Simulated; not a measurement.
# Pd12Nb4, a composed functional: a self-consistent calculation at fixed positions

Program: an electronic-structure code (development build), plane waves with its own PAW datasets. The cell is a slab in vacuum. It was generated, and needn't be a real material.

## Input

Lengths are in Å, energies in eV and positions fractional. Keys for the starting density, mixing and convergence are left out.

```yaml
crystal:
  lattice:
    - [4.929924, 0.0, 0.0]
    - [0.047114, -5.462506, 0.0]
    - [0.0, 0.0, 24.16016137]
  atoms:
    - { symbol: Pd, position: [0.636681, 0.986013, 0.37305739] }
    - { symbol: Pd, position: [0.662094, 0.042299, 0.55160729] }
    - { symbol: Pd, position: [0.357542, 0.495343, 0.45195122] }
    - { symbol: Pd, position: [0.293439, 0.507591, 0.63124566] }
    - { symbol: Pd, position: [0.760949, 0.279383, 0.45490886] }
    - { symbol: Pd, position: [0.739657, 0.231626, 0.64818116] }
    - { symbol: Pd, position: [0.77722, 0.784245, 0.46491984] }
    - { symbol: Pd, position: [0.797393, 0.704217, 0.64427302] }
    - { symbol: Pd, position: [0.107501, 0.703796, 0.35181884] }
    - { symbol: Pd, position: [0.144004, 0.752698, 0.55027037] }
    - { symbol: Pd, position: [0.140695, 0.200238, 0.37247209] }
    - { symbol: Pd, position: [0.159552, 0.253057, 0.54869636] }
    - { symbol: Nb, position: [0.353415, 0.019883, 0.46285536] }
    - { symbol: Nb, position: [0.290558, 0.014462, 0.64281012] }
    - { symbol: Nb, position: [0.634336, 0.472078, 0.35790469] }
    - { symbol: Nb, position: [0.624432, 0.490842, 0.55996003] }
kpoints:
  mp_grid: { grid: [4, 4, 1], shift: [0.0, 0.0, 0.0] }
magnetization:
  spin_polarized: false
scf:
  occupations: { method: fermi_dirac }
  lower_state_search: "off"
hamiltonian:
  pseudopotentials: { kind: paw }
  xc: { exchange: r2scan, correlation: pbesol }
efield:
  axis: 3
  dipole_correction: true
  amplitude: -0.112
basis:
  ecutwfc: 500
```

## Result

- Free energy: -102206.9784 eV per cell, -6387.9361 eV per atom (its zero depends on the PAW datasets)
- Energy extrapolated to zero smearing: -102206.8073 eV per cell
- Valence electrons: 268
- k-points at the start of the run: 10
- Spin: not polarised

Electrons near each atom are the smooth valence density's integral over a sphere (radii in Å: Pd 1.40, Nb 1.40). The spheres may overlap, only waves up to 11 Å⁻¹ are summed, and the values aren't ionic charges.

| Atom | Electrons |
|---|---|
| Pd 1 | 17.52 |
| Pd 2 | 17.70 |
| Pd 3 | 17.69 |
| Pd 4 | 17.73 |
| Pd 5 | 17.80 |
| Pd 6 | 17.49 |
| Pd 7 | 17.60 |
| Pd 8 | 17.42 |
| Pd 9 | 17.22 |
| Pd 10 | 17.57 |
| Pd 11 | 17.40 |
| Pd 12 | 17.64 |
| Nb 13 | 11.55 |
| Nb 14 | 11.16 |
| Nb 15 | 11.15 |
| Nb 16 | 11.56 |

Long-wave Fourier components of the smooth valence density, as its integral over the cell times exp(-iG·r), in electrons:

| h k l | d, Å | Re | Im |
|---|---|---|---|
| 0 0 1 | 24.160 | -212 | 5.80 |
| 0 0 2 | 12.080 | 85.4 | -6.47 |
| 0 0 3 | 8.053 | 27.7 | 2.11 |
| 0 0 4 | 6.040 | -64.0 | 2.36 |
| 0 1 0 | 5.463 | -2.40 | -7.61 |
| 0 1 1 | 5.328 | 2.19 | 2.16 |
| 0 1 -1 | 5.328 | -1.31 | 13.2 |
| 0 1 2 | 4.977 | 3.98 | 1.02 |
| 0 1 -2 | 4.977 | 3.33 | -14.8 |
| 1 0 0 | 4.930 | -7.43 | 8.65 |
| 0 0 5 | 4.832 | 26.9 | -2.50 |
| 1 0 1 | 4.830 | 3.43 | -9.19 |
| 1 0 -1 | 4.830 | 12.8 | -3.27 |
| 1 0 2 | 4.564 | -7.84 | 2.29 |

This state isn't known to be the ground state.
